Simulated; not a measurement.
# Cd4P5SeI2, PBE: a self-consistent calculation at fixed positions

Program: an electronic-structure code (development build), plane waves with its own PAW datasets. The cell is a crystal's, with a point defect. It was generated, and needn't be a real material.

## Input

Lengths are in Å, energies in eV and positions fractional. Keys for the starting density, mixing and convergence are left out.

```yaml
crystal:
  lattice:
    - [4.202947, 4.909355, -0.039967]
    - [3.981028, -4.713375, -0.028573]
    - [1.331712, 0.039456, -7.452806]
  atoms:
    - { symbol: Cd, position: [0.135069, 0.863498, 0.02132] }
    - { symbol: Cd, position: [0.865248, 0.145596, 0.511405] }
    - { symbol: Cd, position: [0.644672, 0.361522, 0.920568] }
    - { symbol: Cd, position: [0.340043, 0.603828, 0.440679] }
    - { symbol: P, position: [0.177348, 0.096335, 0.678541] }
    - { symbol: P, position: [0.10261, 0.141893, 0.18364] }
    - { symbol: P, position: [0.07022, 0.466445, 0.979244] }
    - { symbol: Se, position: [0.486536, 0.034418, 0.446569] }
    - { symbol: P, position: [0.414783, 0.335489, 0.229033] }
    - { symbol: P, position: [0.331428, 0.458618, 0.747316] }
    - { symbol: I, position: [0.573797, 0.867411, 0.949197] }
    - { symbol: I, position: [0.886653, 0.590026, 0.434439] }
kpoints:
  mp_grid: { grid: [3, 3, 3], shift: [0.0, 0.5, 0.5] }
magnetization:
  spin_polarized: false
scf:
  occupations: { method: fermi_dirac }
  lower_state_search: "off"
hamiltonian:
  pseudopotentials: { kind: paw }
  xc: pbe
basis:
  ecutwfc: 420
```

## Result

- Free energy: -57291.0399 eV per cell, -4774.2533 eV per atom (its zero depends on the PAW datasets)
- Energy extrapolated to zero smearing: -57290.9714 eV per cell
- Valence electrons: 155
- k-points at the start of the run: 14
- Spin: not polarised

Electrons near each atom are the smooth valence density's integral over a sphere (radii in Å: Cd 1.40, P 1.39, Se 1.40, I 1.40). The spheres may overlap, only waves up to 11 Å⁻¹ are summed, and the values aren't ionic charges.

| Atom | Electrons |
|---|---|
| Cd 1 | 18.98 |
| Cd 2 | 18.82 |
| Cd 3 | 18.68 |
| Cd 4 | 18.88 |
| P 5 | 4.32 |
| P 6 | 4.68 |
| P 7 | 4.46 |
| Se 8 | 15.01 |
| P 9 | 4.54 |
| P 10 | 4.57 |
| I 11 | 15.12 |
| I 12 | 15.13 |

Long-wave Fourier components of the smooth valence density, as its integral over the cell times exp(-iG·r), in electrons:

| h k l | d, Å | Re | Im |
|---|---|---|---|
| 0 0 1 | 7.441 | -10.0 | -4.68 |
| 1 0 0 | 6.311 | -10.1 | 1.06 |
| 0 1 0 | 6.032 | 4.48 | 1.87 |
| 1 0 1 | 5.201 | -16.8 | -8.22 |
| 0 1 1 | 5.035 | 15.5 | 10.2 |
| 1 -1 0 | 4.807 | -22.1 | -1.74 |
| 1 0 -1 | 4.501 | 4.50 | 2.75 |
| 0 1 -1 | 4.401 | -2.18 | 8.55 |
| 1 -1 1 | 4.041 | 7.32 | -28.6 |
| 1 -1 -1 | 4.035 | 10.4 | -33.2 |
| 1 1 0 | 4.019 | 23.1 | -0.24 |
| 1 1 1 | 3.844 | 12.9 | -1.07 |
| 0 0 2 | 3.721 | 70.3 | 36.3 |
| 1 0 2 | 3.431 | -13.2 | -14.8 |

This state isn't known to be the ground state.
